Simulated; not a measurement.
# N2CeSr, B3LYP: a self-consistent calculation at fixed positions

Program: an electronic-structure code (development build), plane waves with its own PAW datasets. The cell is strained, with displaced atoms. It was generated, and needn't be a real material.

## Input

Lengths are in Å, energies in eV and positions fractional. Keys for the starting density, mixing and convergence are left out.

```yaml
crystal:
  lattice:
    - [1.827607, 3.128182, -0.028509]
    - [-1.836228, 3.133159, -0.083345]
    - [-1.742724, 0.939308, 6.082872]
  atoms:
    - { symbol: "N", position: [0.228599, 0.524581, 0.70409] }
    - { symbol: "N", position: [0.774328, 0.47516, 0.292525] }
    - { symbol: Ce, position: [0.481847, 0.020194, 0.50175] }
    - { symbol: Sr, position: [0.998335, 0.994876, 0.992525] }
kpoints:
  mp_grid: { grid: [4, 4, 2], shift: [0, 0, 0] }
magnetization:
  spin_polarized: false
scf:
  occupations: { method: cold, width: 0.1278 }
hamiltonian:
  pseudopotentials: { kind: paw }
  xc: b3lyp
basis:
  ecutwfc: 420
```

## Result

The hybrid ran on the mesh above. Its free energy and density were then corrected to a 6×6×3 mesh, by adding the change that a BLYP run showed between the two meshes.

- Free energy: -10921.9820 eV per cell, -2730.4955 eV per atom (its zero depends on the PAW datasets)
- Valence electrons: 32
- k-points at the start of the run: 20
- Spin: not polarised

Electrons near each atom are the smooth valence density's integral over a sphere (radii in Å: N 1.02, Ce 1.40, Sr 1.40). The spheres may overlap, only waves up to 11 Å⁻¹ are summed, and the values aren't ionic charges.

| Atom | Electrons |
|---|---|
| N 1 | 4.83 |
| N 2 | 4.79 |
| Ce 3 | 9.35 |
| Sr 4 | 8.10 |

Long-wave Fourier components of the smooth valence density, as its integral over the cell times exp(-iG·r), in electrons:

| h k l | d, Å | Re | Im |
|---|---|---|---|
| 0 0 1 | 6.124 | -3.91 | 0.43 |
| 1 0 0 | 3.117 | 1.22 | -0.52 |
| 1 1 0 | 3.103 | 0.21 | 0.28 |
| 0 1 1 | 3.095 | 1.08 | 1.04 |
| 0 0 2 | 3.062 | 3.18 | 0.20 |
| 0 1 0 | 3.032 | 2.14 | -0.45 |
| 1 0 -1 | 2.980 | 2.01 | 0.54 |
| 1 1 1 | 2.931 | 2.11 | 0.29 |
| 1 1 -1 | 2.630 | 13.5 | -0.14 |
| 1 0 1 | 2.612 | 13.0 | 0.58 |
| 0 1 2 | 2.554 | 12.6 | 0.12 |
| 0 1 -1 | 2.451 | 2.98 | 0.28 |
| 1 0 -2 | 2.386 | 2.84 | -0.72 |
| 1 1 2 | 2.342 | 3.40 | 0.56 |

This state isn't known to be the ground state.
